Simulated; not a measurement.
# Cl6Ru2, a composed functional: a self-consistent calculation at fixed positions

Program: an electronic-structure code (development build), plane waves with its own PAW datasets. The cell is strained, with displaced atoms. It was generated, and needn't be a real material.

## Input

Lengths are in Å, energies in eV and positions fractional. Keys for the starting density, mixing and convergence are left out.

```yaml
crystal:
  lattice:
    - [6.114329, -0.009556, 0.009871]
    - [-3.06544, 5.37582, -0.015103]
    - [0.00911, -0.010836, 5.782608]
  atoms:
    - { symbol: Cl, position: [0.303416, 0.993895, 0.245505] }
    - { symbol: Cl, position: [0.313108, 0.308366, 0.742461] }
    - { symbol: Cl, position: [0.010897, 0.312409, 0.261326] }
    - { symbol: Cl, position: [0.68612, 0.99163, 0.759681] }
    - { symbol: Cl, position: [0.694765, 0.70235, 0.252343] }
    - { symbol: Cl, position: [0.992712, 0.685129, 0.753524] }
    - { symbol: Ru, position: [0.014686, 0.003553, 0.995691] }
    - { symbol: Ru, position: [0.990566, 0.997657, 0.505751] }
kpoints:
  mp_grid: { grid: [4, 4, 3], shift: [0.5, 0.5, 0.0] }
magnetization:
  spin_polarized: false
scf:
  occupations: { method: fermi_dirac, width: 0.0337 }
  lower_state_search: "off"
hamiltonian:
  pseudopotentials: { kind: paw }
  xc:
    exchange: { pbe: { weight: 1.0, kappa: 0.657, mu: 0.279 } }
    correlation: lda
basis:
  ecutwfc: 420
```

## Result

- Free energy: -18578.2841 eV per cell, -2322.2855 eV per atom (its zero depends on the PAW datasets)
- Energy extrapolated to zero smearing: -18578.2618 eV per cell
- Valence electrons: 74
- k-points at the start of the run: 24
- Spin: not polarised

Electrons near each atom are the smooth valence density's integral over a sphere (radii in Å: Cl 1.28, Ru 1.40). The spheres may overlap, only waves up to 11 Å⁻¹ are summed, and the values aren't ionic charges.

| Atom | Electrons |
|---|---|
| Cl 1 | 6.27 |
| Cl 2 | 6.26 |
| Cl 3 | 6.24 |
| Cl 4 | 6.26 |
| Cl 5 | 6.26 |
| Cl 6 | 6.25 |
| Ru 7 | 15.17 |
| Ru 8 | 15.18 |

Long-wave Fourier components of the smooth valence density, as the integral over the cell of the density times exp(-iG·r), in electrons:

| h k l | d, Å | Re | Im |
|---|---|---|---|
| 0 0 1 | 5.783 | -0.12 | 0.86 |
| 0 1 0 | 5.371 | 29.7 | 0.49 |
| 1 -1 0 | 5.321 | 29.9 | -0.12 |
| 1 0 0 | 5.307 | 29.5 | -0.59 |
| 0 1 -1 | 3.943 | 0.44 | -0.24 |
| 0 1 1 | 3.928 | 0.75 | 0.51 |
| 1 -1 1 | 3.925 | 0.04 | -0.91 |
| 1 0 1 | 3.912 | -0.81 | -1.19 |
| 1 0 -1 | 3.908 | 0.22 | -1.71 |
| 1 -1 -1 | 3.906 | -0.79 | -2.27 |
| 1 -2 0 | 3.094 | 9.77 | 0.02 |
| 1 1 0 | 3.086 | 8.29 | -0.25 |
| 2 -1 0 | 3.057 | 9.18 | -0.57 |
| 0 0 2 | 2.891 | -1.41 | 0.46 |

This state isn't known to be the ground state.
